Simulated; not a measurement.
# Cr2TbSi2, r2SCAN: a self-consistent calculation at fixed positions

Program: an electronic-structure code (development build), plane waves with its own PAW datasets. The cell is a known structure type with other elements put in, at an estimated volume. It was generated, and needn't be a real material.

## Input

Lengths are in Å, energies in eV and positions fractional. Keys for the starting density, mixing and convergence are left out.

```yaml
crystal:
  lattice:
    - [0.0, 3.90197344, 0.0]
    - [3.90197344, 0.0, 0.0]
    - [1.95098722, 1.95098722, -5.16624844]
  atoms:
    - { symbol: Cr, position: [0.75, 0.25, 0.5] }
    - { symbol: Cr, position: [0.25, 0.75, 0.5] }
    - { symbol: Tb, position: [0.0, 0.0, 0.0] }
    - { symbol: Si, position: [0.375, 0.375, 0.25] }
    - { symbol: Si, position: [0.625, 0.625, 0.75] }
kpoints:
  mp_grid: { grid: [5, 5, 4], shift: [0.5, 0.5, 0.5] }
magnetization:
  spin_polarized: false
scf:
  occupations: { method: fermi_dirac }
  lower_state_search: standard
hamiltonian:
  pseudopotentials: { kind: paw }
  xc: r2scan
basis:
  ecutwfc: 500
```

## Result

- Free energy: -17996.1241 eV per cell, -3599.2248 eV per atom (its zero depends on the PAW datasets)
- Energy extrapolated to zero smearing: -17996.0104 eV per cell
- Valence electrons: 55
- k-points at the start of the run: 30
- Spin: not polarised

Electrons near each atom are the smooth valence density's integral over a sphere (radii in Å: Cr 1.40, Tb 1.40, Si 1.40). The spheres may overlap, only waves up to 11 Å⁻¹ are summed, and the values aren't ionic charges.

| Atom | Electrons |
|---|---|
| Cr 1 | 13.81 |
| Cr 2 | 13.81 |
| Tb 3 | 16.84 |
| Si 4 | 3.93 |
| Si 5 | 3.93 |

Long-wave Fourier components of the smooth valence density, as its integral over the cell times exp(-iG·r), in electrons:

| h k l | d, Å | Re | Im |
|---|---|---|---|
| 0 0 1 | 5.166 | -8.62 | 0.00 |
| 0 1 0 | 3.650 | 10.8 | 0.00 |
| 0 1 1 | 3.650 | 10.8 | 0.00 |
| 1 0 0 | 3.650 | 10.8 | 0.00 |
| 1 0 1 | 3.650 | 10.8 | 0.00 |
| 1 1 1 | 2.759 | -5.20 | 0.00 |
| 1 -1 0 | 2.759 | -5.20 | 0.00 |
| 0 0 2 | 2.583 | 25.5 | 0.00 |
| 0 1 2 | 2.582 | 11.1 | 0.00 |
| 0 1 -1 | 2.582 | 11.1 | 0.00 |
| 1 0 2 | 2.582 | 11.1 | 0.00 |
| 1 0 -1 | 2.582 | 11.1 | 0.00 |
| 1 1 2 | 2.434 | 25.5 | 0.00 |
| 1 1 0 | 2.434 | 25.5 | 0.00 |

This state isn't known to be the ground state.
